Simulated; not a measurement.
# Cl6Y2, PBEsol: a self-consistent calculation at fixed positions

Program: an electronic-structure code (development build), plane waves with its own PAW datasets. The cell is a known structure type with other elements put in, then strained and with its atoms displaced. It was generated, and needn't be a real material.

## Input

Lengths are in Å, energies in eV and positions fractional. Keys for the starting density, mixing and convergence are left out.

```yaml
crystal:
  lattice:
    - [6.625849, 0.029472, -0.007958]
    - [-3.287401, 5.711424, -0.01385]
    - [-3.311815, 1.874844, 6.091869]
  atoms:
    - { symbol: Cl, position: [0.075255, 0.587095, 0.239872] }
    - { symbol: Cl, position: [0.437288, 0.240971, 0.2591] }
    - { symbol: Cl, position: [0.732242, 0.923172, 0.215751] }
    - { symbol: Cl, position: [0.945531, 0.413456, 0.759998] }
    - { symbol: Cl, position: [0.58418, 0.772006, 0.748821] }
    - { symbol: Cl, position: [0.238169, 0.074204, 0.737991] }
    - { symbol: "Y", position: [0.19281, 0.882978, 0.486575] }
    - { symbol: "Y", position: [0.816788, 0.151629, 0.512113] }
kpoints:
  mp_grid: { grid: [4, 4, 3], shift: [0.0, 0.5, 0.0] }
magnetization:
  spin_polarized: false
scf:
  occupations: { method: fermi_dirac }
  lower_state_search: "off"
hamiltonian:
  pseudopotentials: { kind: paw }
  xc: pbesol
basis:
  ecutwfc: 420
```

## Result

- Free energy: -13972.2714 eV per cell, -1746.5339 eV per atom (its zero depends on the PAW datasets)
- Energy extrapolated to zero smearing: -13972.2714 eV per cell
- Valence electrons: 64
- k-points at the start of the run: 24
- Spin: not polarised

Electrons near each atom are the smooth valence density's integral over a sphere (radii in Å: Cl 1.28, Y 1.40). The spheres may overlap, only waves up to 11 Å⁻¹ are summed, and the values aren't ionic charges.

| Atom | Electrons |
|---|---|
| Cl 1 | 6.18 |
| Cl 2 | 6.30 |
| Cl 3 | 6.16 |
| Cl 4 | 6.20 |
| Cl 5 | 6.25 |
| Cl 6 | 6.26 |
| Y 7 | 8.87 |
| Y 8 | 8.88 |

Long-wave Fourier components of the smooth valence density, as its integral over the cell times exp(-iG·r), in electrons:

| h k l | d, Å | Re | Im |
|---|---|---|---|
| 0 0 1 | 6.094 | -16.0 | 0.00 |
| 1 0 0 | 5.483 | 6.36 | -0.13 |
| 0 1 0 | 5.474 | 12.3 | -1.08 |
| 1 -1 -1 | 5.451 | 9.76 | 1.14 |
| 1 0 -1 | 4.883 | -5.41 | 0.23 |
| 1 -1 0 | 4.847 | -8.96 | 0.53 |
| 0 1 1 | 4.839 | -9.29 | 2.52 |
| 0 1 -1 | 3.583 | -8.75 | 1.37 |
| 1 0 1 | 3.571 | -3.59 | 2.73 |
| 1 -1 -2 | 3.567 | -6.78 | -0.19 |
| 1 1 0 | 3.320 | -1.80 | -1.13 |
| 2 -1 -1 | 3.313 | -0.25 | 1.08 |
| 1 -2 -1 | 3.295 | -0.08 | 2.61 |
| 1 0 -2 | 3.094 | 1.52 | 0.40 |

This state isn't known to be the ground state.
